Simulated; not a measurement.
# Ta2V4, PBE: a self-consistent calculation at fixed positions

Program: an electronic-structure code (development build), plane waves with its own PAW datasets. The cell is strained, with displaced atoms. It was generated, and needn't be a real material.

## Input

Lengths are in Å, energies in eV and positions fractional. Keys for the starting density, mixing and convergence are left out.

```yaml
crystal:
  lattice:
    - [0.003455, 3.570039, 3.571727]
    - [3.5622, -0.007521, 3.582704]
    - [3.573873, 3.592687, -0.019193]
  atoms:
    - { symbol: Ta, position: [0.004213, 0.033917, 0.953757] }
    - { symbol: Ta, position: [0.212801, 0.230743, 0.270803] }
    - { symbol: V, position: [0.60968, 0.654559, 0.606717] }
    - { symbol: V, position: [0.126593, 0.675304, 0.576526] }
    - { symbol: V, position: [0.669565, 0.615987, 0.112355] }
    - { symbol: V, position: [0.617673, 0.117935, 0.64334] }
kpoints:
  mp_grid: { grid: [5, 4, 4], shift: [0.5, 0.5, 0.5] }
magnetization:
  spin_polarized: true
  magnetic_field: 27.18
scf:
  occupations: { method: fermi_dirac }
hamiltonian:
  pseudopotentials: { kind: paw }
  xc: pbe
basis:
  ecutwfc: 420
```

## Result

- Free energy: -31513.9267 eV per cell, -5252.3211 eV per atom (its zero depends on the PAW datasets)
- Energy extrapolated to zero smearing: -31513.8056 eV per cell
- Valence electrons: 78
- k-points at the start of the run: 40
- Spin: collinear, with every site's spin moment under 0.01 μB

Electrons near each atom are the smooth valence density's integral over a sphere (radii in Å: Ta 1.40, V 1.40). The spheres may overlap, only waves up to 11 Å⁻¹ are summed, and the values aren't ionic charges.

| Atom | Electrons |
|---|---|
| Ta 1 | 11.17 |
| Ta 2 | 11.23 |
| V 3 | 12.60 |
| V 4 | 12.66 |
| V 5 | 12.59 |
| V 6 | 12.63 |

Long-wave Fourier components of the smooth valence density, as its integral over the cell times exp(-iG·r), in electrons:

| h k l | d, Å | Re | Im |
|---|---|---|---|
| 0 0 1 | 4.154 | -8.19 | 6.09 |
| 0 1 0 | 4.136 | -0.59 | 6.61 |
| 1 1 1 | 4.124 | -8.92 | -3.55 |
| 1 0 0 | 4.119 | -2.15 | 6.02 |
| 1 1 0 | 3.587 | -0.49 | -4.93 |
| 1 0 1 | 3.585 | 0.22 | 0.91 |
| 0 1 1 | 3.566 | -1.44 | 0.61 |
| 0 1 -1 | 2.546 | 8.05 | -8.63 |
| 1 1 2 | 2.534 | 9.80 | 2.68 |
| 1 0 -1 | 2.532 | 10.5 | 6.04 |
| 1 2 1 | 2.526 | 9.60 | -1.13 |
| 2 1 1 | 2.525 | 9.21 | -1.08 |
| 1 -1 0 | 2.523 | 9.85 | -1.02 |
| 1 0 2 | 2.169 | 15.1 | 12.9 |

This state isn't known to be the ground state.
